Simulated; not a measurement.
# SmS2Rb, r2SCAN +U with spin-orbit coupling: a self-consistent calculation at fixed positions

Program: an electronic-structure code (development build), plane waves with its own PAW datasets. The cell is strained, with displaced atoms. It was generated, and needn't be a real material.

## Input

Lengths are in Å, energies in eV and positions fractional. Keys for the starting density, mixing and convergence are left out.

```yaml
crystal:
  lattice:
    - [2.152293, 3.658504, 0.019778]
    - [-2.069743, 3.610843, 0.008623]
    - [-0.006981, -2.39293, 7.72976]
  atoms:
    - { symbol: Sm, position: [0.513523, 0.478557, 0.459392] }
    - { symbol: S, position: [0.253874, 0.158837, 0.687621] }
    - { symbol: S, position: [0.706069, 0.724047, 0.276157] }
    - { symbol: Rb, position: [0.995352, 0.056472, 0.033279] }
kpoints:
  mp_grid: { grid: [5, 5, 3], shift: [0.5, 0.5, 0.0] }
magnetization:
  noncollinear: true
  spin_orbit: true
scf:
  occupations: { method: fermi_dirac, width: 0.0232 }
hamiltonian:
  pseudopotentials: { kind: paw_fr }
  xc: r2scan
  hubbard:
    projectors: all-electron-ortho-atomic
    sites: [{ species: Sm, l: f, u_eff: 2.11 }]
basis:
  ecutwfc: 500
```

## Result

- Free energy: -13327.1771 eV per cell, -3331.7943 eV per atom (its zero depends on the PAW datasets)
- Energy extrapolated to zero smearing: -13327.1733 eV per cell
- Valence electrons: 37
- k-points at the start of the run: 38
- Spin: spinor wavefunctions, with every site's spin moment under 0.01 μB

Electrons near each atom are the smooth valence density's integral over a sphere (radii in Å: Sm 1.40, S 1.32, Rb 1.40). The spheres may overlap, only waves up to 11 Å⁻¹ are summed, and the values aren't ionic charges.

| Atom | Electrons |
|---|---|
| Sm 1 | 13.64 |
| S 2 | 5.23 |
| S 3 | 5.50 |
| Rb 4 | 7.51 |

Eigenvalues of the Hubbard occupation matrices (spin and orbital together):

- Sm 1 4f: 0.00 0.00 0.01 0.01 0.01 0.01 0.02 0.02 0.66 0.66 0.99 0.99 1.00 1.00

Long-wave Fourier components of the smooth valence density, as its integral over the cell times exp(-iG·r), in electrons:

| h k l | d, Å | Re | Im |
|---|---|---|---|
| 0 0 1 | 7.739 | -9.12 | -5.44 |
| 0 0 2 | 3.869 | 7.85 | 1.53 |
| 1 0 0 | 3.646 | -6.03 | 0.95 |
| 1 1 -1 | 3.586 | -3.21 | 2.04 |
| 0 1 0 | 3.571 | -3.80 | -2.52 |
| 1 0 -1 | 3.505 | 7.96 | -2.23 |
| 1 1 0 | 3.476 | 8.57 | -4.34 |
| 0 1 -1 | 3.452 | 8.10 | -3.58 |
| 1 0 1 | 3.124 | 18.8 | 2.15 |
| 1 1 -2 | 3.069 | 16.9 | -2.19 |
| 0 1 1 | 3.068 | 16.2 | 3.37 |
| 1 0 -2 | 2.876 | -0.10 | 6.00 |
| 1 1 1 | 2.873 | -3.24 | -3.51 |
| 0 1 -2 | 2.853 | -2.06 | 3.49 |

A later search on this cell and these settings reached a lower state, so the state above isn't the ground state. An open f shell has many self-consistent states, and a run often ends in a higher one.
